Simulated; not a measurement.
# GeBaAg2Se4, PBE: a self-consistent calculation at fixed positions

Program: an electronic-structure code (development build), plane waves with its own PAW datasets. The cell matches entry 1509698 of the Crystallography Open Database, at 1.002 times its volume per atom.

## Input

Lengths are in Å, energies in eV and positions fractional. Keys for the starting density, mixing and convergence are left out.

```yaml
crystal:
  lattice:
    - [-3.531052, 3.633612, 4.1289]
    - [3.531052, -3.633612, 4.1289]
    - [3.531052, 3.633612, -4.1289]
  atoms:
    - { symbol: Ge, position: [0.5, 0.5, 0.0] }
    - { symbol: Ba, position: [0.0, 0.0, 0.0] }
    - { symbol: Ag, position: [0.7092, 0.2092, 0.5] }
    - { symbol: Ag, position: [0.2908, 0.7908, 0.5] }
    - { symbol: Se, position: [0.85125, 0.85325, 0.384] }
    - { symbol: Se, position: [0.46925, 0.46725, 0.616] }
    - { symbol: Se, position: [0.14875, 0.53275, 0.002] }
    - { symbol: Se, position: [0.53075, 0.14675, 0.998] }
kpoints:
  mp_grid: { grid: [4, 4, 4], shift: [0.5, 0.5, 0.5] }
magnetization:
  spin_polarized: false
scf:
  occupations: { method: fermi_dirac }
  lower_state_search: "off"
hamiltonian:
  pseudopotentials: { kind: paw }
  xc: pbe
basis:
  ecutwfc: 420
```

## Result

- Free energy: -47307.6643 eV per cell, -5913.4580 eV per atom (its zero depends on the PAW datasets)
- Energy extrapolated to zero smearing: -47307.6627 eV per cell
- Valence electrons: 126
- k-points at the start of the run: 17
- Spin: not polarised

Electrons near each atom are the smooth valence density's integral over a sphere (radii in Å: Ge 1.40, Ba 1.40, Ag 1.40, Se 1.40). The spheres may overlap, only waves up to 11 Å⁻¹ are summed, and the values aren't ionic charges.

| Atom | Electrons |
|---|---|
| Ge 1 | 13.20 |
| Ba 2 | 7.31 |
| Ag 3 | 18.00 |
| Ag 4 | 18.00 |
| Se 5 | 15.10 |
| Se 6 | 15.10 |
| Se 7 | 15.10 |
| Se 8 | 15.10 |

Long-wave Fourier components of the smooth valence density, as its integral over the cell times exp(-iG·r), in electrons:

| h k l | d, Å | Re | Im |
|---|---|---|---|
| 0 1 -1 | 5.455 | -24.6 | 0.00 |
| 1 0 0 | 5.455 | -24.6 | 0.00 |
| 0 1 0 | 5.367 | -7.45 | 0.00 |
| 1 0 -1 | 5.367 | -7.45 | 0.00 |
| 0 0 1 | 5.065 | -7.18 | 0.00 |
| 1 -1 0 | 5.065 | -7.18 | 0.00 |
| 1 1 -1 | 4.129 | -31.9 | 0.00 |
| 1 -1 1 | 3.634 | 7.70 | 0.00 |
| 1 -1 -1 | 3.531 | 6.67 | 0.00 |
| 0 2 -1 | 3.200 | 34.2 | -35.8 |
| 1 1 0 | 3.200 | 34.2 | 35.8 |
| 1 1 -2 | 3.200 | 34.2 | 35.8 |
| 2 0 -1 | 3.200 | 34.2 | -35.8 |
| 0 1 -2 | 3.009 | 6.30 | -23.5 |

This state isn't known to be the ground state.
